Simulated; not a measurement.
# Rb5, r2SCAN: a self-consistent calculation at fixed positions

Program: an electronic-structure code (development build), plane waves with its own PAW datasets. The system is an isolated atom, molecule or cluster in a periodic box.

## Input

Lengths are in Å, energies in eV and positions fractional. Keys for the starting density, mixing and convergence are left out.

```yaml
crystal:
  lattice:
    - [14.397195, 0.0, 0.0]
    - [0.0, 12.96936, 0.0]
    - [0.0, 0.0, 15.003807]
  atoms:
    - { symbol: Rb, position: [0.498269974, 0.500674856, 0.500395175] }
    - { symbol: Rb, position: [0.294442281, 0.643288641, 0.358517633] }
    - { symbol: Rb, position: [0.438133023, 0.326858294, 0.717462177] }
    - { symbol: Rb, position: [0.562605923, 0.673141706, 0.282537823] }
    - { symbol: Rb, position: [0.705557719, 0.35783245, 0.638386108] }
kpoints:
  mp_grid: { grid: [1, 1, 1], shift: [0.0, 0.0, 0.0] }
magnetization:
  spin_polarized: false
scf:
  occupations: { method: fermi_dirac }
  lower_state_search: "off"
hamiltonian:
  pseudopotentials: { kind: paw }
  xc: r2scan
basis:
  ecutwfc: 500
```

## Result

- Free energy: -16387.0446 eV per cell, -3277.4089 eV per atom (its zero depends on the PAW datasets)
- Energy extrapolated to zero smearing: -16386.9527 eV per cell
- Valence electrons: 45
- k-points at the start of the run: 1
- Spin: not polarised

Electrons near each atom are the smooth valence density's integral over a sphere (radii in Å: Rb 1.40). The spheres may overlap, only waves up to 11 Å⁻¹ are summed, and the values aren't ionic charges.

| Atom | Electrons |
|---|---|
| Rb 1 | 7.44 |
| Rb 2 | 7.44 |
| Rb 3 | 7.44 |
| Rb 4 | 7.44 |
| Rb 5 | 7.44 |

Long-wave Fourier components of the smooth valence density, as its integral over the cell times exp(-iG·r), in electrons:

| h k l | d, Å | Re | Im |
|---|---|---|---|
| 0 0 1 | 15.004 | -23.2 | -0.09 |
| 1 0 0 | 14.397 | -29.2 | -0.06 |
| 0 1 0 | 12.969 | -27.0 | 0.07 |
| 1 0 1 | 10.388 | 8.26 | -0.04 |
| 1 0 -1 | 10.388 | 20.3 | -0.03 |
| 0 1 1 | 9.812 | 39.9 | 0.05 |
| 0 1 -1 | 9.812 | -7.50 | 0.03 |
| 1 1 0 | 9.636 | 24.6 | 0.00 |
| 1 -1 0 | 9.636 | 11.2 | 0.06 |
| 1 1 1 | 8.108 | -27.8 | -0.03 |
| 1 1 -1 | 8.108 | -6.48 | 0.08 |
| 1 -1 1 | 8.108 | 14.9 | 0.09 |
| 1 -1 -1 | 8.108 | -24.1 | -0.08 |
| 0 0 2 | 7.502 | -9.09 | -0.09 |

This state isn't known to be the ground state.
